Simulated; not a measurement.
# C5NH5, r2SCAN: a self-consistent calculation at fixed positions

Program: an electronic-structure code (development build), plane waves with its own PAW datasets. The system is an isolated atom, molecule or cluster in a periodic box.

## Input

Lengths are in Å, energies in eV and positions fractional. Keys for the starting density, mixing and convergence are left out.

```yaml
crystal:
  lattice:
    - [12.768715, 0.0, 0.0]
    - [0.0, 13.919474, 0.0]
    - [0.0, 0.0, 13.685796]
  atoms:
    - { symbol: C, position: [0.482180454, 0.412160081, 0.554533542] }
    - { symbol: C, position: [0.432818381, 0.500832687, 0.576881662] }
    - { symbol: C, position: [0.450497608, 0.582957065, 0.520163187] }
    - { symbol: C, position: [0.517210696, 0.572870382, 0.438142756] }
    - { symbol: C, position: [0.565767996, 0.483236788, 0.417694862] }
    - { symbol: "N", position: [0.544170767, 0.402087053, 0.475222216] }
    - { symbol: H, position: [0.470315762, 0.351086058, 0.602949771] }
    - { symbol: H, position: [0.38272712, 0.507430427, 0.642919319] }
    - { symbol: H, position: [0.413456157, 0.648913942, 0.534894427] }
    - { symbol: H, position: [0.534422132, 0.631753677, 0.390206082] }
    - { symbol: H, position: [0.61727288, 0.47699615, 0.357080681] }
kpoints:
  mp_grid: { grid: [1, 1, 1], shift: [0.0, 0.0, 0.0] }
magnetization:
  spin_polarized: false
scf:
  occupations: { method: fermi_dirac }
  lower_state_search: "off"
hamiltonian:
  pseudopotentials: { kind: paw }
  xc: r2scan
basis:
  ecutwfc: 500
```

## Result

- Free energy: -1722.1581 eV per cell, -156.5598 eV per atom (its zero depends on the PAW datasets)
- Energy extrapolated to zero smearing: -1722.1581 eV per cell
- Valence electrons: 30
- k-points at the start of the run: 1
- Spin: not polarised

Electrons near each atom are the smooth valence density's integral over a sphere (radii in Å: C 1.06, N 1.02, H 0.66). The spheres may overlap, only waves up to 11 Å⁻¹ are summed, and the values aren't ionic charges.

| Atom | Electrons |
|---|---|
| C 1 | 4.75 |
| C 2 | 4.62 |
| C 3 | 4.67 |
| C 4 | 4.63 |
| C 5 | 4.64 |
| N 6 | 5.34 |
| H 7 | 0.88 |
| H 8 | 0.85 |
| H 9 | 0.92 |
| H 10 | 0.90 |
| H 11 | 0.91 |

Long-wave Fourier components of the smooth valence density, as its integral over the cell times exp(-iG·r), in electrons:

| h k l | d, Å | Re | Im |
|---|---|---|---|
| 0 1 0 | 13.919 | -25.7 | -1.12 |
| 0 0 1 | 13.686 | -26.6 | -0.42 |
| 1 0 0 | 12.769 | -27.4 | -0.29 |
| 0 1 1 | 9.759 | 23.6 | 1.48 |
| 0 1 -1 | 9.759 | 21.7 | 0.59 |
| 1 1 0 | 9.409 | 24.8 | 1.32 |
| 1 -1 0 | 9.409 | 22.0 | -0.90 |
| 1 0 1 | 9.336 | 27.7 | 0.72 |
| 1 0 -1 | 9.336 | 21.0 | -0.13 |
| 1 1 1 | 7.754 | -26.1 | -1.80 |
| 1 1 -1 | 7.754 | -18.0 | -0.72 |
| 1 -1 1 | 7.754 | -21.5 | 0.46 |
| 1 -1 -1 | 7.754 | -17.3 | 1.16 |
| 0 2 0 | 6.960 | 15.4 | 1.67 |

This state isn't known to be the ground state.
